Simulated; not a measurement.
# O, a composed functional: a self-consistent calculation at fixed positions

Program: an electronic-structure code (development build), plane waves with its own PAW datasets. The system is an isolated atom, molecule or cluster in a periodic box.

## Input

Lengths are in Å, energies in eV and positions fractional. Keys for the starting density, mixing and convergence are left out.

```yaml
crystal:
  lattice:
    - [9.087938, 0.0, 0.0]
    - [0.0, 8.864753, 0.0]
    - [0.0, 0.0, 9.066172]
  atoms:
    - { symbol: O, position: [0.819568, 0.457389, 0.50562] }
kpoints:
  mp_grid: { grid: [1, 1, 1], shift: [0.0, 0.0, 0.0] }
magnetization:
  spin_polarized: false
scf:
  occupations: { method: fermi_dirac, width: 0.1028 }
  lower_state_search: "off"
hamiltonian:
  pseudopotentials: { kind: paw }
  xc: { exchange: { rpbe: 0.87, b88: 0.13 }, correlation: pbe }
basis:
  ecutwfc: 420
```

## Result

- Free energy: -562.3684 eV per cell, -562.3684 eV per atom (its zero depends on the PAW datasets)
- Energy extrapolated to zero smearing: -562.1721 eV per cell
- Valence electrons: 6
- k-points at the start of the run: 1
- Spin: not polarised

Electrons near each atom are the smooth valence density's integral over a sphere (radii in Å: O 0.95). The spheres may overlap, only waves up to 11 Å⁻¹ are summed, and the values aren't ionic charges.

| Atom | Electrons |
|---|---|
| O 1 | 5.00 |

Long-wave Fourier components of the smooth valence density, as its integral over the cell times exp(-iG·r), in electrons:

| h k l | d, Å | Re | Im |
|---|---|---|---|
| 1 0 0 | 9.088 | 2.43 | 5.21 |
| 0 0 1 | 9.066 | -5.74 | 0.20 |
| 0 1 0 | 8.865 | -5.53 | -1.52 |
| 1 0 1 | 6.418 | -2.51 | -4.90 |
| 1 0 -1 | 6.418 | -2.15 | -5.07 |
| 1 1 0 | 6.346 | -0.93 | -5.42 |
| 1 -1 0 | 6.346 | -3.56 | -4.19 |
| 0 1 1 | 6.338 | 5.35 | 1.27 |
| 0 1 -1 | 6.338 | 5.25 | 1.64 |
| 1 1 1 | 5.199 | 1.07 | 5.16 |
| 1 1 -1 | 5.199 | 0.70 | 5.23 |
| 1 -1 1 | 5.199 | 3.56 | 3.89 |
| 1 -1 -1 | 5.199 | 3.27 | 4.14 |
| 2 0 0 | 4.544 | -3.26 | 3.89 |

This state isn't known to be the ground state.
